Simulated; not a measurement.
# S2F2, a composed functional: a self-consistent calculation at fixed positions

Program: an electronic-structure code (development build), plane waves with its own PAW datasets. The cell is a crystal's, with a point defect. It was generated, and needn't be a real material.

## Input

Lengths are in Å, energies in eV and positions fractional. Keys for the starting density, mixing and convergence are left out.

```yaml
crystal:
  lattice:
    - [-5.031335, 2.521626, 2.504921]
    - [2.525203, 0.00129, 2.522702]
    - [2.521951, 2.529651, 0.004542]
  atoms:
    - { symbol: S, position: [0.006467, 0.011715, 0.012911] }
    - { symbol: F, position: [0.484995, 0.468938, 0.538923] }
    - { symbol: F, position: [0.11988, 0.398281, 0.348205] }
    - { symbol: S, position: [0.642241, 0.82901, 0.900302] }
kpoints:
  mp_grid: { grid: [3, 6, 6], shift: [0.0, 0.0, 0.0] }
magnetization:
  spin_polarized: false
scf:
  occupations: { method: gaussian, width: 0.0377 }
  lower_state_search: "off"
hamiltonian:
  pseudopotentials: { kind: paw }
  xc: { exchange: b88, correlation: pbe }
basis:
  ecutwfc: 420
```

## Result

- Free energy: -3424.7923 eV per cell, -856.1981 eV per atom (its zero depends on the PAW datasets)
- Energy extrapolated to zero smearing: -3424.7923 eV per cell
- Valence electrons: 26
- k-points at the start of the run: 56
- Spin: not polarised

Electrons near each atom are the smooth valence density's integral over a sphere (radii in Å: S 1.32, F 0.96). The spheres may overlap, only waves up to 11 Å⁻¹ are summed, and the values aren't ionic charges.

| Atom | Electrons |
|---|---|
| S 1 | 5.06 |
| F 2 | 6.60 |
| F 3 | 6.62 |
| S 4 | 5.02 |

Long-wave Fourier components of the smooth valence density, as its integral over the cell times exp(-iG·r), in electrons:

| h k l | d, Å | Re | Im |
|---|---|---|---|
| 1 0 0 | 5.809 | -0.02 | -1.58 |
| 0 0 1 | 3.047 | -3.93 | -1.86 |
| 1 -1 -1 | 3.044 | -4.66 | -3.12 |
| 0 1 0 | 3.041 | -6.04 | -2.32 |
| 0 1 1 | 2.917 | 7.33 | 7.12 |
| 1 -1 0 | 2.915 | 7.65 | 6.94 |
| 1 0 -1 | 2.910 | 8.00 | 9.51 |
| 2 0 0 | 2.905 | 7.21 | -6.55 |
| 1 0 1 | 2.527 | 0.11 | -1.35 |
| 2 -1 -1 | 2.520 | -0.05 | 1.71 |
| 1 1 0 | 2.517 | -0.11 | 1.54 |
| 1 1 1 | 2.316 | -1.20 | 2.01 |
| 2 -1 0 | 2.315 | -1.99 | 3.59 |
| 2 0 -1 | 2.308 | -0.34 | 0.14 |

This state isn't known to be the ground state.
